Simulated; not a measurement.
# S8Li4Nb4, a composed functional: a self-consistent calculation at fixed positions

Program: an electronic-structure code (development build), plane waves with its own PAW datasets. The cell is a slab in vacuum. It was generated, and needn't be a real material.

## Input

Lengths are in Å, energies in eV and positions fractional. Keys for the starting density, mixing and convergence are left out.

```yaml
crystal:
  lattice:
    - [3.266281, 0.0, 0.0]
    - [-0.398476, 12.678252, 0.0]
    - [0.0, 0.0, 22.17841588]
  atoms:
    - { symbol: S, position: [0.026119, 0.121589, 0.45893262] }
    - { symbol: S, position: [0.409085, 0.104693, 0.6104095] }
    - { symbol: S, position: [0.421768, 0.621214, 0.4263772] }
    - { symbol: S, position: [0.979414, 0.621306, 0.55538426] }
    - { symbol: S, position: [0.997078, 0.369407, 0.47290341] }
    - { symbol: S, position: [0.479718, 0.341835, 0.61674449] }
    - { symbol: S, position: [0.37768, 0.888791, 0.43303706] }
    - { symbol: S, position: [0.947941, 0.867242, 0.54906783] }
    - { symbol: Li, position: [0.881693, 0.99081, 0.38325551] }
    - { symbol: Li, position: [0.554292, 0.00644, 0.525152] }
    - { symbol: Li, position: [0.988743, 0.491507, 0.38792106] }
    - { symbol: Li, position: [0.468592, 0.496327, 0.50967089] }
    - { symbol: Nb, position: [0.881439, 0.2579, 0.38551635] }
    - { symbol: Nb, position: [0.354497, 0.240681, 0.51701563] }
    - { symbol: Nb, position: [0.943264, 0.754276, 0.38338148] }
    - { symbol: Nb, position: [0.421916, 0.734593, 0.51990036] }
kpoints:
  mp_grid: { grid: [6, 2, 1], shift: [0.5, 0.5, 0.0] }
magnetization:
  spin_polarized: false
scf:
  occupations: { method: fermi_dirac }
  lower_state_search: "off"
hamiltonian:
  pseudopotentials: { kind: paw }
  xc: { exchange: r2scan, correlation: pbe }
efield:
  axis: 3
  dipole_correction: true
  amplitude: 0.011
basis:
  ecutwfc: 500
```

## Result

- Free energy: -26326.3613 eV per cell, -1645.3976 eV per atom (its zero depends on the PAW datasets)
- Energy extrapolated to zero smearing: -26326.2040 eV per cell
- Valence electrons: 112
- k-points at the start of the run: 6
- Spin: not polarised

Electrons near each atom are the smooth valence density's integral over a sphere (radii in Å: S 1.32, Li 1.40, Nb 1.40). The spheres may overlap, only waves up to 11 Å⁻¹ are summed, and the values aren't ionic charges.

| Atom | Electrons |
|---|---|
| S 1 | 5.65 |
| S 2 | 5.01 |
| S 3 | 5.58 |
| S 4 | 5.68 |
| S 5 | 5.68 |
| S 6 | 4.98 |
| S 7 | 5.48 |
| S 8 | 5.51 |
| Li 9 | 2.85 |
| Li 10 | 3.04 |
| Li 11 | 2.77 |
| Li 12 | 2.97 |
| Nb 13 | 11.14 |
| Nb 14 | 11.44 |
| Nb 15 | 11.18 |
| Nb 16 | 11.57 |

Long-wave Fourier components of the smooth valence density, as the integral over the cell of the density times exp(-iG·r), in electrons:

| h k l | d, Å | Re | Im |
|---|---|---|---|
| 0 0 1 | 22.178 | -97.2 | -13.2 |
| 0 1 0 | 12.678 | 0.85 | -0.83 |
| 0 0 2 | 11.089 | 61.0 | 18.3 |
| 0 1 1 | 11.007 | 3.65 | 0.47 |
| 0 1 -1 | 11.007 | -4.91 | -0.69 |
| 0 1 2 | 8.347 | -5.09 | 1.21 |
| 0 1 -2 | 8.347 | 5.18 | 2.96 |
| 0 0 3 | 7.393 | -21.5 | -12.7 |
| 0 1 3 | 6.386 | 2.24 | -2.48 |
| 0 1 -3 | 6.386 | -0.92 | -3.94 |
| 0 2 0 | 6.339 | -33.4 | -1.47 |
| 0 2 1 | 6.095 | 29.9 | 9.98 |
| 0 2 -1 | 6.095 | 26.9 | -6.35 |
| 0 0 4 | 5.545 | -4.42 | -0.26 |

This state isn't known to be the ground state.
